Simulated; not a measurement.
# Au6Cd10, r2SCAN: a self-consistent calculation at fixed positions

Program: an electronic-structure code (development build), plane waves with its own PAW datasets. The cell is strained, with displaced atoms. It was generated, and needn't be a real material.

## Input

Lengths are in Å, energies in eV and positions fractional. Keys for the starting density, mixing and convergence are left out.

```yaml
crystal:
  lattice:
    - [0.019997, 0.006695, 5.466103]
    - [5.480406, -5.478002, 2.746383]
    - [5.498921, 5.516514, -2.7063]
  atoms:
    - { symbol: Au, position: [0.671401, 0.510853, 0.8345] }
    - { symbol: Au, position: [0.174917, 0.165968, 0.502663] }
    - { symbol: Au, position: [0.341442, 0.487801, 0.165326] }
    - { symbol: Au, position: [0.825889, 0.843992, 0.493439] }
    - { symbol: Au, position: [0.259577, 0.003299, 0.001895] }
    - { symbol: Au, position: [0.751532, 0.001486, 0.000765] }
    - { symbol: Cd, position: [0.235559, 0.85451, 0.306712] }
    - { symbol: Cd, position: [0.0799, 0.699373, 0.85177] }
    - { symbol: Cd, position: [0.782331, 0.135748, 0.693321] }
    - { symbol: Cd, position: [0.931317, 0.308673, 0.145398] }
    - { symbol: Cd, position: [0.288603, 0.299317, 0.854981] }
    - { symbol: Cd, position: [0.427628, 0.849794, 0.698726] }
    - { symbol: Cd, position: [0.732095, 0.696841, 0.147281] }
    - { symbol: Cd, position: [0.569684, 0.148823, 0.29358] }
    - { symbol: Cd, position: [0.758304, 0.495308, 0.48792] }
    - { symbol: Cd, position: [0.254164, 0.495836, 0.493006] }
kpoints:
  mp_grid: { grid: [4, 3, 3], shift: [0.0, 0.0, 0.5] }
magnetization:
  spin_polarized: false
scf:
  occupations: { method: fermi_dirac }
  lower_state_search: "off"
hamiltonian:
  pseudopotentials: { kind: paw }
  xc: r2scan
basis:
  ecutwfc: 500
```

## Result

- Free energy: -161665.8825 eV per cell, -10104.1177 eV per atom (its zero depends on the PAW datasets)
- Energy extrapolated to zero smearing: -161665.8151 eV per cell
- Valence electrons: 314
- k-points at the start of the run: 19
- Spin: not polarised

Electrons near each atom are the smooth valence density's integral over a sphere (radii in Å: Au 1.40, Cd 1.40). The spheres may overlap, only waves up to 11 Å⁻¹ are summed, and the values aren't ionic charges.

| Atom | Electrons |
|---|---|
| Au 1 | 17.82 |
| Au 2 | 17.84 |
| Au 3 | 17.86 |
| Au 4 | 17.84 |
| Au 5 | 17.94 |
| Au 6 | 17.93 |
| Cd 7 | 18.67 |
| Cd 8 | 18.66 |
| Cd 9 | 18.68 |
| Cd 10 | 18.69 |
| Cd 11 | 18.69 |
| Cd 12 | 18.68 |
| Cd 13 | 18.69 |
| Cd 14 | 18.72 |
| Cd 15 | 18.77 |
| Cd 16 | 18.77 |

Long-wave Fourier components of the smooth valence density, as its integral over the cell times exp(-iG·r), in electrons:

| h k l | d, Å | Re | Im |
|---|---|---|---|
| 0 0 1 | 7.798 | 1.81 | -3.17 |
| 0 1 0 | 7.744 | 2.75 | -1.30 |
| 0 1 -1 | 5.500 | 8.92 | -3.32 |
| 0 1 1 | 5.489 | 3.24 | 2.76 |
| 1 1 0 | 4.907 | -6.17 | 0.59 |
| 1 0 0 | 4.900 | -3.33 | -0.58 |
| 1 1 -1 | 4.890 | -1.51 | -1.72 |
| 1 0 -1 | 4.879 | -0.96 | -0.39 |
| 0 0 2 | 3.899 | 7.85 | 2.65 |
| 0 2 0 | 3.872 | 10.6 | 2.05 |
| 1 1 1 | 3.673 | -1.96 | 3.26 |
| 1 0 1 | 3.671 | -1.36 | 1.15 |
| 1 2 0 | 3.658 | 3.57 | 4.31 |
| 1 2 -1 | 3.652 | 2.26 | -1.29 |

This state isn't known to be the ground state.
